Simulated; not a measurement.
# O2AgTi, a composed functional: a self-consistent calculation at fixed positions

Program: an electronic-structure code (development build), plane waves with its own PAW datasets. The cell is a known structure type with other elements put in, at an estimated volume. It was generated, and needn't be a real material.

## Input

Lengths are in Å, energies in eV and positions fractional. Keys for the starting density, mixing and convergence are left out.

```yaml
crystal:
  lattice:
    - [0.0, 2.845501, 0.0]
    - [3.077493, -1.422751, 0.0]
    - [1.837226, 0.0, -5.658766]
  atoms:
    - { symbol: O, position: [0.1457, 0.2914, 0.301] }
    - { symbol: O, position: [0.8543, 0.7086, 0.699] }
    - { symbol: Ag, position: [0.0, 0.0, 0.0] }
    - { symbol: Ti, position: [0.5, 0.0, 0.5], spin: 1.0 }
kpoints:
  mp_grid: { grid: [7, 6, 3], shift: [0, 0, 0] }
magnetization:
  spin_polarized: true
scf:
  occupations: { method: fermi_dirac }
hamiltonian:
  pseudopotentials: { kind: paw }
  xc: { exchange: pbesol, correlation: pbesol, exx: { coeff: 0.407 } }
basis:
  ecutwfc: 420
```

## Result

- Free energy: -11172.8799 eV per cell, -2793.2200 eV per atom (its zero depends on the PAW datasets)
- Energy extrapolated to zero smearing: -11172.8799 eV per cell
- Valence electrons: 43
- k-points at the start of the run: 64
- Spin: collinear
- Total spin moment of the cell: about 1.0 μB

Electrons near each atom are the smooth valence density's integral over a sphere (radii in Å: O 0.95, Ag 1.40, Ti 1.40). The spheres may overlap, only waves up to 11 Å⁻¹ are summed, and the values aren't ionic charges. The spin moments are the program's own, from other spheres that don't overlap.

| Atom | Electrons | Spin moment, μB |
|---|---|---|
| O 1 | 5.82 | 0.00 |
| O 2 | 5.82 | 0.00 |
| Ag 3 | 18.01 | 0.00 |
| Ti 4 | 11.98 | 0.60 |

Long-wave Fourier components of the smooth valence density, as its integral over the cell times exp(-iG·r), in electrons:

| h k l | d, Å | Re | Im |
|---|---|---|---|
| 0 0 1 | 5.659 | 3.17 | 0.00 |
| 0 1 1 | 3.006 | -2.09 | 0.00 |
| 0 1 0 | 2.927 | 17.2 | 0.00 |
| 0 0 2 | 2.829 | 12.1 | 0.00 |
| 1 0 0 | 2.559 | 9.81 | 0.00 |
| 1 -1 0 | 2.559 | 9.81 | 0.00 |
| 1 0 1 | 2.460 | 9.51 | 0.00 |
| 1 -1 -1 | 2.460 | 9.51 | 0.00 |
| 0 1 2 | 2.447 | 23.0 | 0.00 |
| 0 1 -1 | 2.324 | 11.8 | 0.00 |
| 1 0 -1 | 2.222 | 19.0 | 0.00 |
| 1 -1 1 | 2.222 | 19.0 | 0.00 |
| 1 0 2 | 2.040 | 3.68 | 0.00 |
| 1 -1 -2 | 2.040 | 3.68 | 0.00 |

This state isn't known to be the ground state.
